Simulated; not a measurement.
# Tl2Cl6, r2SCAN: a self-consistent calculation at fixed positions

Program: an electronic-structure code (development build), plane waves with its own PAW datasets. The cell is a crystal's, with a point defect. It was generated, and needn't be a real material. It carries a charge of +1 e.

## Input

Lengths are in Å, energies in eV and positions fractional. Keys for the starting density, mixing and convergence are left out.

```yaml
crystal:
  lattice:
    - [0.114493, 5.522827, 5.185502]
    - [5.003386, 0.34739, 4.952604]
    - [5.124378, 5.41092, 0.226399]
  atoms:
    - { symbol: Tl, position: [0.250902, 0.267595, 0.257503] }
    - { symbol: Tl, position: [0.751929, 0.760542, 0.754432] }
    - { symbol: Cl, position: [0.753791, 0.253482, 0.250982] }
    - { symbol: Cl, position: [0.250883, 0.749804, 0.248547] }
    - { symbol: Cl, position: [0.219774, 0.750684, 0.7683] }
    - { symbol: Cl, position: [0.753568, 0.243167, 0.780752] }
    - { symbol: Cl, position: [0.234164, 0.233723, 0.771067] }
    - { symbol: Cl, position: [0.755944, 0.755226, 0.261489] }
kpoints:
  mp_grid: { grid: [3, 3, 3], shift: [0.0, 0.5, 0.0] }
magnetization:
  spin_polarized: false
scf:
  occupations: { method: gaussian, width: 0.0155 }
  lower_state_search: "off"
hamiltonian:
  pseudopotentials: { kind: paw }
  xc: r2scan
total_charge: 1
basis:
  ecutwfc: 500
```

## Result

- Free energy: -29419.1945 eV per cell, -3677.3993 eV per atom (its zero depends on the PAW datasets)
- Energy extrapolated to zero smearing: -29419.1912 eV per cell
- Valence electrons: 67
- k-points at the start of the run: 14
- Spin: not polarised

Electrons near each atom are the smooth valence density's integral over a sphere (radii in Å: Tl 1.40, Cl 1.28). The spheres may overlap, only waves up to 11 Å⁻¹ are summed, and the values aren't ionic charges.

| Atom | Electrons |
|---|---|
| Tl 1 | 10.98 |
| Tl 2 | 10.98 |
| Cl 3 | 5.85 |
| Cl 4 | 5.88 |
| Cl 5 | 5.85 |
| Cl 6 | 5.88 |
| Cl 7 | 5.84 |
| Cl 8 | 5.84 |

Long-wave Fourier components of the smooth valence density, as the integral over the cell of the density times exp(-iG·r), in electrons:

| h k l | d, Å | Re | Im |
|---|---|---|---|
| 1 1 1 | 6.118 | 2.16 | -0.23 |
| 1 0 0 | 5.946 | 2.20 | 0.13 |
| 0 0 1 | 5.775 | 1.93 | -0.18 |
| 0 1 0 | 5.599 | 0.44 | 0.08 |
| 1 0 1 | 5.273 | -9.09 | 1.58 |
| 0 1 1 | 5.003 | -8.83 | 1.80 |
| 1 1 0 | 4.941 | -8.73 | 2.05 |
| 2 1 1 | 3.778 | 7.88 | -0.69 |
| 1 1 2 | 3.715 | 7.79 | -2.10 |
| 1 -1 0 | 3.549 | 7.57 | 0.74 |
| 1 0 -1 | 3.523 | 7.86 | -1.18 |
| 1 2 1 | 3.508 | 7.31 | -3.97 |
| 0 1 -1 | 3.454 | 7.53 | -2.46 |
| 2 1 2 | 3.271 | -1.79 | 0.23 |

This state isn't known to be the ground state.
